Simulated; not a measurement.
# Ag2F8Au2, r2SCAN: a self-consistent calculation at fixed positions

Program: an electronic-structure code (development build), plane waves with its own PAW datasets. The cell is strained, with displaced atoms. It was generated, and needn't be a real material.

## Input

Lengths are in Å, energies in eV and positions fractional. Keys for the starting density, mixing and convergence are left out.

```yaml
crystal:
  lattice:
    - [-0.143016, 6.037204, 0.006151]
    - [6.015038, -0.143016, -0.23817]
    - [3.158443, 2.94135, -5.559468]
  atoms:
    - { symbol: Ag, position: [0.236169, 0.236949, 0.536185] }
    - { symbol: Ag, position: [0.75032, 0.738477, 0.49153] }
    - { symbol: F, position: [0.566128, 0.053787, 0.222922] }
    - { symbol: F, position: [0.060201, 0.237447, 0.221894] }
    - { symbol: F, position: [0.203213, 0.710734, 0.241973] }
    - { symbol: F, position: [0.728776, 0.557924, 0.236083] }
    - { symbol: F, position: [0.959194, 0.780324, 0.783559] }
    - { symbol: F, position: [0.447616, 0.96533, 0.76532] }
    - { symbol: F, position: [0.294191, 0.457294, 0.747026] }
    - { symbol: F, position: [0.787491, 0.28866, 0.771495] }
    - { symbol: Au, position: [0.489747, 0.970428, 0.031005] }
    - { symbol: Au, position: [0.01108, 0.51162, 0.986271] }
kpoints:
  mp_grid: { grid: [4, 4, 4], shift: [0.5, 0.0, 0.5] }
magnetization:
  spin_polarized: false
scf:
  occupations: { method: fermi_dirac, width: 0.0289 }
  lower_state_search: "off"
hamiltonian:
  pseudopotentials: { kind: paw }
  xc: r2scan
basis:
  ecutwfc: 500
```

## Result

- Free energy: -48002.9194 eV per cell, -4000.2433 eV per atom (its zero depends on the PAW datasets)
- Energy extrapolated to zero smearing: -48002.9194 eV per cell
- Valence electrons: 132
- k-points at the start of the run: 32
- Spin: not polarised

Electrons near each atom are the smooth valence density's integral over a sphere (radii in Å: Ag 1.40, F 0.96, Au 1.40). The spheres may overlap, only waves up to 11 Å⁻¹ are summed, and the values aren't ionic charges.

| Atom | Electrons |
|---|---|
| Ag 1 | 17.69 |
| Ag 2 | 17.68 |
| F 3 | 6.75 |
| F 4 | 6.77 |
| F 5 | 6.83 |
| F 6 | 6.66 |
| F 7 | 6.89 |
| F 8 | 6.68 |
| F 9 | 6.67 |
| F 10 | 6.69 |
| Au 11 | 18.58 |
| Au 12 | 18.61 |

Long-wave Fourier components of the smooth valence density, as the integral over the cell of the density times exp(-iG·r), in electrons:

| h k l | d, Å | Re | Im |
|---|---|---|---|
| 0 1 1 | 5.437 | 6.18 | 0.09 |
| 0 0 1 | 5.430 | 4.88 | 1.15 |
| 1 0 1 | 5.275 | 5.21 | 2.13 |
| 1 0 0 | 5.272 | 2.41 | -1.94 |
| 0 1 0 | 5.079 | -1.35 | 3.65 |
| 1 -1 0 | 4.357 | -11.7 | -0.06 |
| 1 1 1 | 4.155 | -9.92 | 3.00 |
| 1 -1 -1 | 3.498 | -55.6 | -2.15 |
| 1 1 2 | 3.393 | -51.7 | 3.40 |
| 1 -1 1 | 3.306 | -51.2 | 5.39 |
| 0 1 2 | 3.215 | -8.68 | -2.37 |
| 1 1 0 | 3.214 | -52.5 | -2.90 |
| 1 0 2 | 3.105 | -7.27 | 7.59 |
| 1 0 -1 | 3.103 | -4.38 | -3.16 |

This state isn't known to be the ground state.
